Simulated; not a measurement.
# N6O9, r2SCAN: a self-consistent calculation at fixed positions

Program: an electronic-structure code (development build), plane waves with its own PAW datasets. The cell is a known structure type with other elements put in, at an estimated volume. It was generated, and needn't be a real material.

## Input

Lengths are in Å, energies in eV and positions fractional. Keys for the starting density, mixing and convergence are left out.

```yaml
crystal:
  lattice:
    - [0.0, 2.803879, 0.0]
    - [5.562559, -1.401939, 0.0]
    - [1.212162, 0.0, -6.805044]
  atoms:
    - { symbol: "N", position: [0.6349, 0.2698, 0.5114] }
    - { symbol: "N", position: [0.3651, 0.7302, 0.4886] }
    - { symbol: "N", position: [0.6901, 0.3802, 0.8616] }
    - { symbol: "N", position: [0.3099, 0.6198, 0.1384] }
    - { symbol: "N", position: [0.9666, 0.9332, 0.8129] }
    - { symbol: "N", position: [0.0334, 0.0668, 0.1871] }
    - { symbol: O, position: [0.128, 0.256, 0.724] }
    - { symbol: O, position: [0.872, 0.744, 0.276] }
    - { symbol: O, position: [0.827, 0.654, 0.976] }
    - { symbol: O, position: [0.173, 0.346, 0.024] }
    - { symbol: O, position: [0.793, 0.586, 0.627] }
    - { symbol: O, position: [0.207, 0.414, 0.373] }
    - { symbol: O, position: [0.478, 0.956, 0.665] }
    - { symbol: O, position: [0.522, 0.044, 0.335] }
    - { symbol: O, position: [0.5, 0.0, 0.0] }
kpoints:
  mp_grid: { grid: [7, 4, 3], shift: [0.5, 0.5, 0.5] }
magnetization:
  spin_polarized: false
scf:
  occupations: { method: fermi_dirac, width: 0.0258 }
  lower_state_search: "off"
hamiltonian:
  pseudopotentials: { kind: paw }
  xc: r2scan
basis:
  ecutwfc: 500
```

## Result

- Free energy: -7362.5580 eV per cell, -490.8372 eV per atom (its zero depends on the PAW datasets)
- Energy extrapolated to zero smearing: -7362.5569 eV per cell
- Valence electrons: 84
- k-points at the start of the run: 42
- Spin: not polarised

Electrons near each atom are the smooth valence density's integral over a sphere (radii in Å: N 1.02, O 0.95). The spheres may overlap, only waves up to 11 Å⁻¹ are summed, and the values aren't ionic charges.

| Atom | Electrons |
|---|---|
| N 1 | 4.28 |
| N 2 | 4.28 |
| N 3 | 4.37 |
| N 4 | 4.37 |
| N 5 | 4.43 |
| N 6 | 4.43 |
| O 7 | 5.49 |
| O 8 | 5.49 |
| O 9 | 5.52 |
| O 10 | 5.52 |
| O 11 | 5.45 |
| O 12 | 5.45 |
| O 13 | 5.49 |
| O 14 | 5.49 |
| O 15 | 5.44 |

Long-wave Fourier components of the smooth valence density, as the integral over the cell of the density times exp(-iG·r), in electrons:

| h k l | d, Å | Re | Im |
|---|---|---|---|
| 0 0 1 | 6.805 | 1.66 | 0.00 |
| 0 1 0 | 5.476 | 0.51 | 0.00 |
| 0 1 1 | 4.687 | 5.27 | 0.00 |
| 0 1 -1 | 3.942 | -3.50 | 0.00 |
| 0 0 2 | 3.402 | 0.86 | 0.00 |
| 0 1 2 | 3.148 | -4.77 | 0.00 |
| 0 2 0 | 2.738 | 2.25 | 0.00 |
| 1 0 0 | 2.716 | -0.80 | 0.00 |
| 1 -1 0 | 2.716 | -0.80 | 0.00 |
| 0 2 1 | 2.710 | -2.67 | 0.00 |
| 0 1 -2 | 2.687 | -9.80 | 0.00 |
| 1 -1 -1 | 2.561 | 0.41 | 0.00 |
| 1 0 1 | 2.561 | 0.41 | 0.00 |
| 1 0 -1 | 2.486 | 10.1 | 0.00 |

This state isn't known to be the ground state.
